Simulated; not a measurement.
# BaSb2O6, a composed functional: a self-consistent calculation at fixed positions

Program: an electronic-structure code (development build), plane waves with its own PAW datasets. The cell is strained, with displaced atoms. It was generated, and needn't be a real material.

## Input

Lengths are in Å, energies in eV and positions fractional. Keys for the starting density, mixing and convergence are left out.

```yaml
crystal:
  lattice:
    - [2.791284, 4.783496, -0.026817]
    - [-2.712051, 4.737751, -0.018864]
    - [-0.008638, -0.028644, 5.890634]
  atoms:
    - { symbol: Ba, position: [0.001109, 0.019687, 0.005105] }
    - { symbol: Sb, position: [0.317259, 0.339254, 0.494258] }
    - { symbol: Sb, position: [0.658485, 0.668567, 0.519332] }
    - { symbol: O, position: [0.382339, 0.608802, 0.269643] }
    - { symbol: O, position: [0.009141, 0.417434, 0.293773] }
    - { symbol: O, position: [0.602729, 0.053181, 0.315748] }
    - { symbol: O, position: [0.985198, 0.563117, 0.680321] }
    - { symbol: O, position: [0.608048, 0.403149, 0.65419] }
    - { symbol: O, position: [0.41992, 0.003913, 0.710425] }
kpoints:
  mp_grid: { grid: [2, 2, 2], shift: [0, 0, 0] }
magnetization:
  spin_polarized: false
scf:
  occupations: { method: fermi_dirac }
hamiltonian:
  pseudopotentials: { kind: paw }
  xc:
    exchange: pbe
    correlation: pbe
    exx: [{ coeff: 0.309, omega: 1.072 }, { coeff: 0.112 }]
basis:
  ecutwfc: 420
```

## Result

The hybrid ran on the mesh above. Its free energy and density were then corrected to a 4×4×3 mesh, by adding the change that a PBE run showed between the two meshes.

- Free energy: -22334.1905 eV per cell, -2481.5767 eV per atom (its zero depends on the PAW datasets)
- Valence electrons: 76
- k-points at the start of the run: 8
- Spin: not polarised

Electrons near each atom are the smooth valence density's integral over a sphere (radii in Å: Ba 1.40, Sb 1.40, O 0.95). The spheres may overlap, only waves up to 11 Å⁻¹ are summed, and the values aren't ionic charges.

| Atom | Electrons |
|---|---|
| Ba 1 | 7.29 |
| Sb 2 | 13.91 |
| Sb 3 | 13.95 |
| O 4 | 5.61 |
| O 5 | 5.74 |
| O 6 | 5.72 |
| O 7 | 5.87 |
| O 8 | 5.88 |
| O 9 | 5.73 |

Long-wave Fourier components of the smooth valence density, as the integral over the cell of the density times exp(-iG·r), in electrons:

| h k l | d, Å | Re | Im |
|---|---|---|---|
| 0 0 1 | 5.890 | -29.1 | -0.33 |
| 1 0 0 | 4.799 | -11.4 | -0.26 |
| 1 1 0 | 4.760 | -12.7 | -0.25 |
| 0 1 0 | 4.730 | -13.5 | -2.68 |
| 1 0 -1 | 3.734 | 19.2 | -0.34 |
| 1 1 -1 | 3.720 | 12.4 | 2.02 |
| 1 0 1 | 3.707 | 13.2 | -2.47 |
| 0 1 -1 | 3.692 | 19.0 | 0.55 |
| 1 1 1 | 3.685 | 21.3 | -4.26 |
| 0 1 1 | 3.684 | 16.2 | 1.49 |
| 0 0 2 | 2.945 | 0.58 | -4.64 |
| 2 1 0 | 2.769 | 6.81 | 0.08 |
| 1 -1 0 | 2.751 | 5.60 | 1.55 |
| 1 2 0 | 2.729 | 12.5 | 3.05 |

This state isn't known to be the ground state.
